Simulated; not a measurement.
# O4CuLa2Cd2Se2, r2SCAN: a self-consistent calculation at fixed positions

Program: an electronic-structure code (development build), plane waves with its own PAW datasets. The cell is a stack of two films. It was generated, and needn't be a real material.

## Input

Lengths are in Å, energies in eV and positions fractional. Keys for the starting density, mixing and convergence are left out.

```yaml
crystal:
  lattice:
    - [4.1131, -0.00278, -0.014043]
    - [-0.963024, 7.060419, -0.002771]
    - [-0.027945, -0.007032, 8.272835]
  atoms:
    - { symbol: O, position: [0.958215, 0.683502, 0.234593] }
    - { symbol: O, position: [0.436304, 0.607666, 0.020325] }
    - { symbol: O, position: [0.168253, 0.105975, 0.379729] }
    - { symbol: O, position: [0.761931, 0.249334, 0.126512] }
    - { symbol: Cu, position: [0.86987, 0.602277, 0.03209] }
    - { symbol: La, position: [0.311126, 0.430173, 0.309251] }
    - { symbol: La, position: [0.606745, 0.931546, 0.188675] }
    - { symbol: Cd, position: [0.126129, 0.429522, 0.621197] }
    - { symbol: Cd, position: [0.576939, 0.954548, 0.757944] }
    - { symbol: Se, position: [0.075731, 0.798227, 0.613481] }
    - { symbol: Se, position: [0.621603, 0.315168, 0.800827] }
kpoints:
  mp_grid: { grid: [5, 3, 2], shift: [0.5, 0.0, 0.5] }
magnetization:
  spin_polarized: true
scf:
  occupations: { method: fermi_dirac, width: 0.0165 }
hamiltonian:
  pseudopotentials: { kind: paw }
  xc: r2scan
basis:
  ecutwfc: 500
```

## Result

- Free energy: -48930.6976 eV per cell, -4448.2452 eV per atom (its zero depends on the PAW datasets)
- Energy extrapolated to zero smearing: -48930.6975 eV per cell
- Valence electrons: 137
- k-points at the start of the run: 15
- Spin: collinear
- Total spin moment of the cell: about 1.0 μB

Electrons near each atom are the smooth valence density's integral over a sphere (radii in Å: O 0.95, Cu 1.40, La 1.40, Cd 1.40, Se 1.40). The spheres may overlap, only waves up to 11 Å⁻¹ are summed, and the values aren't ionic charges. The spin moments are the program's own, from other spheres that don't overlap.

| Atom | Electrons | Spin moment, μB |
|---|---|---|
| O 1 | 5.68 | 0.15 |
| O 2 | 5.62 | 0.17 |
| O 3 | 5.51 | 0.02 |
| O 4 | 5.55 | 0.01 |
| Cu 5 | 19.11 | 0.53 |
| La 6 | 8.15 | 0.00 |
| La 7 | 8.12 | -0.01 |
| Cd 8 | 18.80 | 0.00 |
| Cd 9 | 18.72 | 0.00 |
| Se 10 | 15.01 | 0.01 |
| Se 11 | 14.96 | 0.02 |

Long-wave Fourier components of the smooth valence density, as its integral over the cell times exp(-iG·r), in electrons:

| h k l | d, Å | Re | Im |
|---|---|---|---|
| 0 0 1 | 8.273 | 4.76 | 20.2 |
| 0 1 0 | 7.060 | -17.0 | 7.87 |
| 0 1 -1 | 5.375 | -13.9 | 0.75 |
| 0 1 1 | 5.366 | -4.43 | 12.1 |
| 0 0 2 | 4.136 | -17.5 | -28.3 |
| 1 0 0 | 4.075 | 6.62 | 8.87 |
| 1 -1 0 | 3.757 | -21.3 | -7.91 |
| 1 0 -1 | 3.666 | -13.9 | 44.2 |
| 1 0 1 | 3.646 | -16.9 | 24.1 |
| 0 1 -2 | 3.572 | -40.9 | 0.73 |
| 0 1 2 | 3.566 | -5.80 | 25.3 |
| 0 2 0 | 3.530 | 8.14 | 14.3 |
| 1 -1 -1 | 3.428 | -2.44 | 6.17 |
| 1 -1 1 | 3.414 | -7.73 | -32.0 |

This state isn't known to be the ground state.
